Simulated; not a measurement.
# Os2Ce2Si2, PBE: a self-consistent calculation at fixed positions

Program: an electronic-structure code (development build), plane waves with its own PAW datasets. The cell is a known structure type with other elements put in, at an estimated volume. It was generated, and needn't be a real material.

## Input

Lengths are in Å, energies in eV and positions fractional. Keys for the starting density, mixing and convergence are left out.

```yaml
crystal:
  lattice:
    - [4.214634, 0.0, 0.0]
    - [0.0, 4.214634, 0.0]
    - [0.0, 0.0, 6.922966]
  atoms:
    - { symbol: Os, position: [0.75, 0.25, 0.0] }
    - { symbol: Os, position: [0.25, 0.75, 0.0] }
    - { symbol: Ce, position: [0.25, 0.25, 0.676] }
    - { symbol: Ce, position: [0.75, 0.75, 0.324] }
    - { symbol: Si, position: [0.25, 0.25, 0.173] }
    - { symbol: Si, position: [0.75, 0.75, 0.827] }
kpoints:
  mp_grid: { grid: [4, 4, 3], shift: [0.0, 0.0, 0.0] }
magnetization:
  spin_polarized: false
scf:
  occupations: { method: fermi_dirac }
  lower_state_search: "off"
hamiltonian:
  pseudopotentials: { kind: paw }
  xc: pbe
basis:
  ecutwfc: 420
```

## Result

- Free energy: -37195.6842 eV per cell, -6199.2807 eV per atom (its zero depends on the PAW datasets)
- Energy extrapolated to zero smearing: -37195.4869 eV per cell
- Valence electrons: 64
- k-points at the start of the run: 12
- Spin: not polarised

Electrons near each atom are the smooth valence density's integral over a sphere (radii in Å: Os 1.40, Ce 1.40, Si 1.40). The spheres may overlap, only waves up to 11 Å⁻¹ are summed, and the values aren't ionic charges.

| Atom | Electrons |
|---|---|
| Os 1 | 15.14 |
| Os 2 | 15.14 |
| Ce 3 | 9.38 |
| Ce 4 | 9.38 |
| Si 5 | 3.94 |
| Si 6 | 3.94 |

Long-wave Fourier components of the smooth valence density, as its integral over the cell times exp(-iG·r), in electrons:

| h k l | d, Å | Re | Im |
|---|---|---|---|
| 0 0 1 | 6.923 | 22.9 | 0.00 |
| 0 1 1 | 3.600 | 7.72 | 0.00 |
| 0 1 -1 | 3.600 | -7.72 | 0.00 |
| 1 0 1 | 3.600 | 7.72 | 0.00 |
| 1 0 -1 | 3.600 | -7.72 | 0.00 |
| 0 0 2 | 3.462 | 11.9 | 0.00 |
| 1 1 0 | 2.980 | 6.98 | 0.00 |
| 1 -1 0 | 2.980 | -6.98 | 0.00 |
| 1 1 1 | 2.737 | 19.1 | 0.00 |
| 1 1 -1 | 2.737 | 19.1 | 0.00 |
| 1 -1 1 | 2.737 | -19.1 | 0.00 |
| 1 -1 -1 | 2.737 | -19.1 | 0.00 |
| 0 1 2 | 2.675 | -6.96 | 0.00 |
| 0 1 -2 | 2.675 | 6.96 | 0.00 |

This state isn't known to be the ground state.
